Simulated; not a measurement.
# Ta2H7K2Sr, a composed functional: a self-consistent calculation at fixed positions

Program: an electronic-structure code (development build), plane waves with its own PAW datasets. The cell is disordered. It was generated, and needn't be a real material.

## Input

Lengths are in Å, energies in eV and positions fractional. Keys for the starting density, mixing and convergence are left out.

```yaml
crystal:
  lattice:
    - [6.629065, 0.513967, 0.345925]
    - [-0.028625, 4.907156, -0.322901]
    - [0.691698, -0.076885, 5.300431]
  atoms:
    - { symbol: Ta, position: [0.038609, 0.459349, 0.004052] }
    - { symbol: Ta, position: [0.1991, 0.439179, 0.47638] }
    - { symbol: H, position: [0.817549, 0.277166, 0.830264] }
    - { symbol: H, position: [0.577896, 0.350117, 0.212399] }
    - { symbol: H, position: [0.711767, 0.216761, 0.033585] }
    - { symbol: H, position: [0.818615, 0.79643, 0.8809] }
    - { symbol: H, position: [0.200974, 0.720398, 0.210293] }
    - { symbol: H, position: [0.513802, 0.614622, 0.21762] }
    - { symbol: H, position: [0.728888, 0.536045, 0.166297] }
    - { symbol: K, position: [0.405296, 0.02831, 0.021485] }
    - { symbol: K, position: [0.630413, 0.537157, 0.602393] }
    - { symbol: Sr, position: [0.913554, 0.996222, 0.338246] }
kpoints:
  mp_grid: { grid: [3, 4, 4], shift: [0.5, 0.0, 0.5] }
magnetization:
  spin_polarized: false
scf:
  occupations: { method: fermi_dirac }
  lower_state_search: "off"
hamiltonian:
  pseudopotentials: { kind: paw }
  xc: { exchange: pbe, correlation: pbe }
basis:
  ecutwfc: 420
```

## Result

- Free energy: -26585.8815 eV per cell, -2215.4901 eV per atom (its zero depends on the PAW datasets)
- Energy extrapolated to zero smearing: -26585.7784 eV per cell
- Valence electrons: 61
- k-points at the start of the run: 24
- Spin: not polarised

Electrons near each atom are the smooth valence density's integral over a sphere (radii in Å: Ta 1.40, H 0.66, K 1.40, Sr 1.40). The spheres may overlap, only waves up to 11 Å⁻¹ are summed, and the values aren't ionic charges.

| Atom | Electrons |
|---|---|
| Ta 1 | 11.08 |
| Ta 2 | 11.00 |
| H 3 | 0.63 |
| H 4 | 0.61 |
| H 5 | 0.59 |
| H 6 | 0.58 |
| H 7 | 0.68 |
| H 8 | 0.59 |
| H 9 | 0.62 |
| K 10 | 8.00 |
| K 11 | 8.00 |
| Sr 12 | 8.20 |

Long-wave Fourier components of the smooth valence density, as its integral over the cell times exp(-iG·r), in electrons:

| h k l | d, Å | Re | Im |
|---|---|---|---|
| 1 0 0 | 6.527 | 8.71 | -4.60 |
| 0 0 1 | 5.236 | 0.65 | -6.94 |
| 0 1 0 | 4.885 | -13.3 | -5.45 |
| 1 0 1 | 4.514 | -1.28 | -6.27 |
| 1 1 0 | 4.078 | -9.17 | 1.48 |
| 1 -1 0 | 3.763 | -1.39 | 6.28 |
| 1 0 -1 | 3.758 | 3.27 | 3.91 |
| 0 1 -1 | 3.752 | 7.31 | 4.49 |
| 0 1 1 | 3.415 | 5.81 | -6.98 |
| 1 -1 1 | 3.354 | -13.5 | -7.38 |
| 1 1 1 | 3.277 | -5.84 | -7.16 |
| 2 0 0 | 3.264 | 2.91 | -3.94 |
| 1 1 -1 | 3.161 | -15.8 | -2.86 |
| 2 0 1 | 3.034 | 15.0 | 5.04 |

This state isn't known to be the ground state.
